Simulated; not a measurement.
# Ce2As2, PBE: a self-consistent calculation at fixed positions

Program: an electronic-structure code (development build), plane waves with its own PAW datasets. The cell is a known structure type with other elements put in, at an estimated volume. It was generated, and needn't be a real material.

## Input

Lengths are in Å, energies in eV and positions fractional. Keys for the starting density, mixing and convergence are left out.

```yaml
crystal:
  lattice:
    - [0.0, 2.95428435, 2.95428435]
    - [5.9085687, 0.0, 5.9085687]
    - [2.95428435, 2.95428435, 0.0]
  atoms:
    - { symbol: Ce, position: [0.5, 0.25, 0.5], spin: 1, spin_axis: [0.53452, 0.80178, 0.26726] }
    - { symbol: Ce, position: [0.5, 0.75, 0.5], spin: 1, spin_axis: [-0.8165, -0.40825, 0.40825] }
    - { symbol: As, position: [0.0, 0.0, 0.0] }
    - { symbol: As, position: [0.0, 0.5, 0.0] }
kpoints:
  mp_grid: { grid: [5, 3, 5], shift: [0.5, 0.5, 0.5] }
magnetization:
  noncollinear: true
  spin_orbit: false
scf:
  occupations: { method: fermi_dirac, width: 0.1021 }
hamiltonian:
  pseudopotentials: { kind: paw }
  xc: pbe
basis:
  ecutwfc: 420
```

## Result

- Free energy: -22869.3064 eV per cell, -5717.3266 eV per atom (its zero depends on the PAW datasets)
- Energy extrapolated to zero smearing: -22869.1244 eV per cell
- Valence electrons: 54
- k-points at the start of the run: 24
- Spin: spinor wavefunctions
- Total spin moment of the cell: about (-0.4, 0.6, 1.0) μB

Electrons near each atom are the smooth valence density's integral over a sphere (radii in Å: Ce 1.40, As 1.40). The spheres may overlap, only waves up to 11 Å⁻¹ are summed, and the values aren't ionic charges. The spin moments are the program's own, under a smooth weight round each atom that overlaps its neighbours', so an atom can show some of a neighbour's spin and they needn't add up to the total.

| Atom | Electrons | Spin moment (x, y, z), μB |
|---|---|---|
| Ce 1 | 9.32 | -0.17, 0.24, 0.41 |
| Ce 2 | 9.32 | -0.17, 0.24, 0.41 |
| As 3 | 14.28 | 0.01, -0.01, -0.01 |
| As 4 | 14.28 | 0.01, -0.01, -0.01 |

Long-wave Fourier components of the smooth valence density, as its integral over the cell times exp(-iG·r), in electrons:

| h k l | d, Å | Re | Im |
|---|---|---|---|
| 0 0 1 | 3.411 | 10.8 | 0.00 |
| 0 2 0 | 3.411 | 10.8 | 0.00 |
| 1 0 0 | 3.411 | 10.8 | 0.00 |
| 1 2 1 | 3.411 | 10.8 | 0.00 |
| 0 2 1 | 2.954 | 28.8 | 0.00 |
| 1 0 1 | 2.954 | 28.8 | 0.00 |
| 1 2 0 | 2.954 | 28.8 | 0.00 |
| 0 2 -1 | 2.089 | 18.5 | 0.00 |
| 1 0 -1 | 2.089 | 18.5 | 0.00 |
| 1 2 2 | 2.089 | 18.5 | 0.00 |
| 1 4 1 | 2.089 | 18.5 | 0.00 |
| 1 -2 0 | 2.089 | 18.5 | 0.00 |
| 2 2 1 | 2.089 | 18.5 | 0.00 |
| 0 2 2 | 1.782 | 10.9 | 0.00 |

This state isn't known to be the ground state. An open f shell has many self-consistent states, and a run often ends in a higher one.
